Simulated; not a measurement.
# WBa2ZnO6, a composed functional: a self-consistent calculation at fixed positions

Program: an electronic-structure code (development build), plane waves with its own PAW datasets. The cell is a slab in vacuum. It was generated, and needn't be a real material.

## Input

Lengths are in Å, energies in eV and positions fractional. Keys for the starting density, mixing and convergence are left out.

```yaml
crystal:
  lattice:
    - [5.986199, 0.0, 0.0]
    - [-2.747554, -4.867948, 0.0]
    - [0.0, 0.0, 12.504015]
  atoms:
    - { symbol: W, position: [0.089096, 0.982347, 0.0381] }
    - { symbol: Ba, position: [0.380818, 0.633083, 0.133546] }
    - { symbol: Ba, position: [0.060339, 0.971806, 0.317974] }
    - { symbol: Zn, position: [0.709768, 0.322066, 0.216149] }
    - { symbol: O, position: [0.527751, 0.948866, 0.330356] }
    - { symbol: O, position: [0.329783, 0.090809, 0.130723] }
    - { symbol: O, position: [0.87282, 0.654873, 0.114073] }
    - { symbol: O, position: [0.07806, 0.490447, 0.331617] }
    - { symbol: O, position: [0.872989, 0.094193, 0.123074] }
    - { symbol: O, position: [0.515297, 0.472679, 0.32323] }
kpoints:
  mp_grid: { grid: [4, 4, 1], shift: [0.5, 0.0, 0.0] }
magnetization:
  spin_polarized: false
scf:
  occupations: { method: fermi_dirac, width: 0.0399 }
  lower_state_search: "off"
hamiltonian:
  pseudopotentials: { kind: paw }
  xc: { exchange: rpbe, correlation: pbe }
basis:
  ecutwfc: 420
```

## Result

- Free energy: -29050.3635 eV per cell, -2905.0363 eV per atom (its zero depends on the PAW datasets)
- Energy extrapolated to zero smearing: -29050.3213 eV per cell
- Valence electrons: 82
- k-points at the start of the run: 8
- Spin: not polarised

Electrons near each atom are the smooth valence density's integral over a sphere (radii in Å: W 1.40, Ba 1.40, Zn 1.40, O 0.95). The spheres may overlap, only waves up to 11 Å⁻¹ are summed, and the values aren't ionic charges.

| Atom | Electrons |
|---|---|
| W 1 | 13.14 |
| Ba 2 | 7.39 |
| Ba 3 | 7.36 |
| Zn 4 | 11.11 |
| O 5 | 5.32 |
| O 6 | 5.85 |
| O 7 | 5.68 |
| O 8 | 5.36 |
| O 9 | 5.60 |
| O 10 | 5.38 |

Long-wave Fourier components of the smooth valence density, as its integral over the cell times exp(-iG·r), in electrons:

| h k l | d, Å | Re | Im |
|---|---|---|---|
| 0 0 1 | 12.504 | 21.8 | -58.0 |
| 0 0 2 | 6.252 | -14.3 | -14.1 |
| 1 0 0 | 5.213 | 6.85 | -0.73 |
| 1 -1 0 | 4.984 | 3.91 | -11.5 |
| 0 1 0 | 4.868 | 8.11 | -3.27 |
| 1 0 1 | 4.812 | 13.2 | -1.51 |
| 1 0 -1 | 4.812 | 5.31 | -2.79 |
| 1 -1 1 | 4.630 | 1.63 | -5.27 |
| 1 -1 -1 | 4.630 | 14.3 | -10.8 |
| 0 1 1 | 4.536 | 5.21 | 0.80 |
| 0 1 -1 | 4.536 | 15.4 | 0.48 |
| 0 0 3 | 4.168 | 7.29 | -10.2 |
| 1 0 2 | 4.004 | 13.8 | -14.1 |
| 1 0 -2 | 4.004 | 7.16 | -5.20 |

This state isn't known to be the ground state.
